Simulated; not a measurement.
# TbO6Li8, a composed functional: a self-consistent calculation at fixed positions

Program: an electronic-structure code (development build), plane waves with its own PAW datasets. The cell is a known structure type with other elements put in, at an estimated volume. It was generated, and needn't be a real material.

## Input

Lengths are in Å, energies in eV and positions fractional. Keys for the starting density, mixing and convergence are left out.

```yaml
crystal:
  lattice:
    - [5.533237, 0.0, 0.0]
    - [-2.766618, 4.791925, 0.0]
    - [0.0, -3.194613, 5.200823]
  atoms:
    - { symbol: Tb, position: [0.0, 0.0, 0.0] }
    - { symbol: O, position: [0.3975, 0.154, 0.2505] }
    - { symbol: O, position: [0.0965, 0.494, 0.2505] }
    - { symbol: O, position: [0.7565, 0.853, 0.2505] }
    - { symbol: O, position: [0.6025, 0.846, 0.7495] }
    - { symbol: O, position: [0.9035, 0.506, 0.7495] }
    - { symbol: O, position: [0.2435, 0.147, 0.7495] }
    - { symbol: Li, position: [0.3506, 0.7012, 0.0518] }
    - { symbol: Li, position: [0.6494, 0.2988, 0.9482] }
    - { symbol: Li, position: [0.4929, 0.5958, 0.3597] }
    - { symbol: Li, position: [0.7639, 0.2568, 0.3597] }
    - { symbol: Li, position: [0.1029, 0.8668, 0.3597] }
    - { symbol: Li, position: [0.5071, 0.4042, 0.6403] }
    - { symbol: Li, position: [0.2361, 0.7432, 0.6403] }
    - { symbol: Li, position: [0.8971, 0.1332, 0.6403] }
kpoints:
  mp_grid: { grid: [4, 5, 4], shift: [0.0, 0.5, 0.5] }
magnetization:
  spin_polarized: false
scf:
  occupations: { method: fermi_dirac }
  lower_state_search: "off"
hamiltonian:
  pseudopotentials: { kind: paw }
  xc: { exchange: slater, correlation: none }
basis:
  ecutwfc: 420
```

## Result

- Free energy: -14382.0495 eV per cell, -958.8033 eV per atom (its zero depends on the PAW datasets)
- Energy extrapolated to zero smearing: -14381.6226 eV per cell
- Valence electrons: 79
- k-points at the start of the run: 40
- Spin: not polarised

Electrons near each atom are the smooth valence density's integral over a sphere (radii in Å: Tb 1.40, O 0.95, Li 1.40). The spheres may overlap, only waves up to 11 Å⁻¹ are summed, and the values aren't ionic charges.

| Atom | Electrons |
|---|---|
| Tb 1 | 17.28 |
| O 2 | 5.63 |
| O 3 | 5.63 |
| O 4 | 5.63 |
| O 5 | 5.63 |
| O 6 | 5.63 |
| O 7 | 5.63 |
| Li 8 | 3.12 |
| Li 9 | 3.12 |
| Li 10 | 3.97 |
| Li 11 | 3.97 |
| Li 12 | 3.97 |
| Li 13 | 3.97 |
| Li 14 | 3.97 |
| Li 15 | 3.97 |

Long-wave Fourier components of the smooth valence density, as its integral over the cell times exp(-iG·r), in electrons:

| h k l | d, Å | Re | Im |
|---|---|---|---|
| 0 0 1 | 5.201 | 10.7 | 0.00 |
| 0 1 -1 | 4.581 | 12.2 | 0.00 |
| 1 0 0 | 4.581 | 12.2 | 0.00 |
| 1 -1 0 | 4.581 | 12.2 | 0.00 |
| 0 1 0 | 4.083 | 13.7 | 0.00 |
| 1 0 -1 | 4.083 | 13.7 | 0.00 |
| 1 -1 1 | 4.083 | 13.7 | 0.00 |
| 0 1 -2 | 3.025 | 8.23 | 0.00 |
| 1 0 1 | 3.025 | 8.23 | 0.00 |
| 1 -1 -1 | 3.025 | 8.23 | 0.00 |
| 1 -2 1 | 2.767 | -3.49 | 0.00 |
| 1 1 -1 | 2.767 | -3.49 | 0.00 |
| 2 -1 0 | 2.767 | -3.49 | 0.00 |
| 0 1 1 | 2.615 | 11.1 | 0.00 |

This state isn't known to be the ground state.
